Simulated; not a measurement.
# Bi2B9PbAg, r2SCAN: a self-consistent calculation at fixed positions

Program: an electronic-structure code (development build), plane waves with its own PAW datasets. The cell is a crystal's, with a point defect. It was generated, and needn't be a real material.

## Input

Lengths are in Å, energies in eV and positions fractional. Keys for the starting density, mixing and convergence are left out.

```yaml
crystal:
  lattice:
    - [-2.769782, 2.765594, 0.083445]
    - [2.866002, 0.483154, 13.221012]
    - [2.766122, 2.761941, 0.12563]
  atoms:
    - { symbol: Bi, position: [0.197082, 0.395039, 0.812761] }
    - { symbol: Bi, position: [0.793492, 0.61923, 0.134353] }
    - { symbol: B, position: [0.227684, 0.50018, 0.288054] }
    - { symbol: B, position: [0.562641, 0.007755, 0.469652] }
    - { symbol: Pb, position: [0.952671, 0.997568, 0.994137] }
    - { symbol: B, position: [0.059712, 0.18235, 0.406704] }
    - { symbol: B, position: [0.365871, 0.812522, 0.080245] }
    - { symbol: Ag, position: [0.569071, 0.168184, 0.42252] }
    - { symbol: B, position: [0.236878, 0.643919, 0.681058] }
    - { symbol: B, position: [0.675978, 0.346379, 0.385525] }
    - { symbol: B, position: [0.872006, 0.823432, 0.633997] }
    - { symbol: B, position: [0.622301, 0.167507, 0.928615] }
    - { symbol: B, position: [0.808575, 0.51978, 0.752613] }
kpoints:
  mp_grid: { grid: [5, 2, 5], shift: [0.5, 0.0, 0.0] }
magnetization:
  spin_polarized: false
scf:
  occupations: { method: fermi_dirac }
  lower_state_search: "off"
hamiltonian:
  pseudopotentials: { kind: paw }
  xc: r2scan
basis:
  ecutwfc: 500
```

## Result

- Free energy: -45724.5411 eV per cell, -3517.2724 eV per atom (its zero depends on the PAW datasets)
- Energy extrapolated to zero smearing: -45724.4453 eV per cell
- Valence electrons: 90
- k-points at the start of the run: 26
- Spin: not polarised

Electrons near each atom are the smooth valence density's integral over a sphere (radii in Å: Bi 1.40, B 1.15, Pb 1.40, Ag 1.40). The spheres may overlap, only waves up to 11 Å⁻¹ are summed, and the values aren't ionic charges.

| Atom | Electrons |
|---|---|
| Bi 1 | 12.98 |
| Bi 2 | 13.03 |
| B 3 | 2.55 |
| B 4 | 2.40 |
| Pb 5 | 12.02 |
| B 6 | 2.74 |
| B 7 | 1.96 |
| Ag 8 | 19.25 |
| B 9 | 2.25 |
| B 10 | 2.22 |
| B 11 | 1.98 |
| B 12 | 2.76 |
| B 13 | 2.64 |

Long-wave Fourier components of the smooth valence density, as its integral over the cell times exp(-iG·r), in electrons:

| h k l | d, Å | Re | Im |
|---|---|---|---|
| 0 1 0 | 13.171 | -0.65 | -14.7 |
| 0 2 0 | 6.585 | 7.01 | -15.9 |
| 0 3 0 | 4.390 | -0.19 | -0.31 |
| 0 1 1 | 3.897 | -3.19 | 9.13 |
| 1 0 0 | 3.893 | 0.49 | 9.99 |
| 1 -1 0 | 3.846 | -0.34 | -4.51 |
| 0 0 1 | 3.826 | 2.92 | -4.31 |
| 0 2 1 | 3.654 | -3.68 | 13.0 |
| 1 1 0 | 3.630 | -7.69 | 18.8 |
| 1 -2 0 | 3.518 | -5.21 | -12.3 |
| 0 1 -1 | 3.486 | -5.96 | 18.4 |
| 0 4 0 | 3.293 | -13.6 | 14.0 |
| 0 3 1 | 3.236 | 32.6 | 6.44 |
| 1 2 0 | 3.206 | 32.7 | 8.55 |

This state isn't known to be the ground state.
